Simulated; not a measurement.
# Y4In2Pb4, HSE06: a self-consistent calculation at fixed positions

Program: an electronic-structure code (development build), plane waves with its own PAW datasets. The cell is a known structure type with other elements put in, at an estimated volume. It was generated, and needn't be a real material.

## Input

Lengths are in Å, energies in eV and positions fractional. Keys for the starting density, mixing and convergence are left out.

```yaml
crystal:
  lattice:
    - [7.901924, 0.0, 0.0]
    - [0.0, 7.901924, 0.0]
    - [0.0, 0.0, 4.533783]
  atoms:
    - { symbol: "Y", position: [0.17836, 0.67836, 0.5] }
    - { symbol: "Y", position: [0.32164, 0.17836, 0.5] }
    - { symbol: "Y", position: [0.82164, 0.32164, 0.5] }
    - { symbol: "Y", position: [0.67836, 0.82164, 0.5] }
    - { symbol: In, position: [0.0, 0.0, 0.0] }
    - { symbol: In, position: [0.5, 0.5, 0.0] }
    - { symbol: Pb, position: [0.37868, 0.87868, 0.0] }
    - { symbol: Pb, position: [0.12132, 0.37868, 0.0] }
    - { symbol: Pb, position: [0.62132, 0.12132, 0.0] }
    - { symbol: Pb, position: [0.87868, 0.62132, 0.0] }
kpoints:
  mp_grid: { grid: [1, 1, 3], shift: [0, 0, 0] }
magnetization:
  spin_polarized: false
scf:
  occupations: { method: fermi_dirac, width: 0.0174 }
hamiltonian:
  pseudopotentials: { kind: paw }
  xc: hse06
basis:
  ecutwfc: 420
```

## Result

The hybrid ran on the mesh above. Its free energy and density were then corrected to a 3×3×4 mesh, by adding the change that a PBE run showed between the two meshes.

- Free energy: -74252.3881 eV per cell, -7425.2388 eV per atom (its zero depends on the PAW datasets)
- Valence electrons: 126
- k-points at the start of the run: 2
- Spin: not polarised

Electrons near each atom are the smooth valence density's integral over a sphere (radii in Å: Y 1.40, In 1.40, Pb 1.40). The spheres may overlap, only waves up to 11 Å⁻¹ are summed, and the values aren't ionic charges.

| Atom | Electrons |
|---|---|
| Y 1 | 8.74 |
| Y 2 | 8.74 |
| Y 3 | 8.74 |
| Y 4 | 8.74 |
| In 5 | 11.41 |
| In 6 | 11.41 |
| Pb 7 | 12.29 |
| Pb 8 | 12.29 |
| Pb 9 | 12.29 |
| Pb 10 | 12.29 |

Long-wave Fourier components of the smooth valence density, as its integral over the cell times exp(-iG·r), in electrons:

| h k l | d, Å | Re | Im |
|---|---|---|---|
| 1 1 0 | 5.588 | -8.58 | 0.00 |
| 1 -1 0 | 5.588 | -8.58 | 0.00 |
| 0 0 1 | 4.534 | 31.6 | 0.00 |
| 0 2 0 | 3.951 | 3.53 | 0.00 |
| 2 0 0 | 3.951 | 3.53 | 0.00 |
| 1 2 0 | 3.534 | 7.08 | 0.00 |
| 1 -2 0 | 3.534 | -7.08 | 0.00 |
| 2 1 0 | 3.534 | -7.08 | 0.00 |
| 2 -1 0 | 3.534 | 7.08 | 0.00 |
| 1 1 1 | 3.521 | 3.52 | 0.00 |
| 1 1 -1 | 3.521 | 3.52 | 0.00 |
| 1 -1 1 | 3.521 | 3.52 | 0.00 |
| 1 -1 -1 | 3.521 | 3.52 | 0.00 |
| 0 2 1 | 2.979 | 29.0 | 0.00 |

This state isn't known to be the ground state.
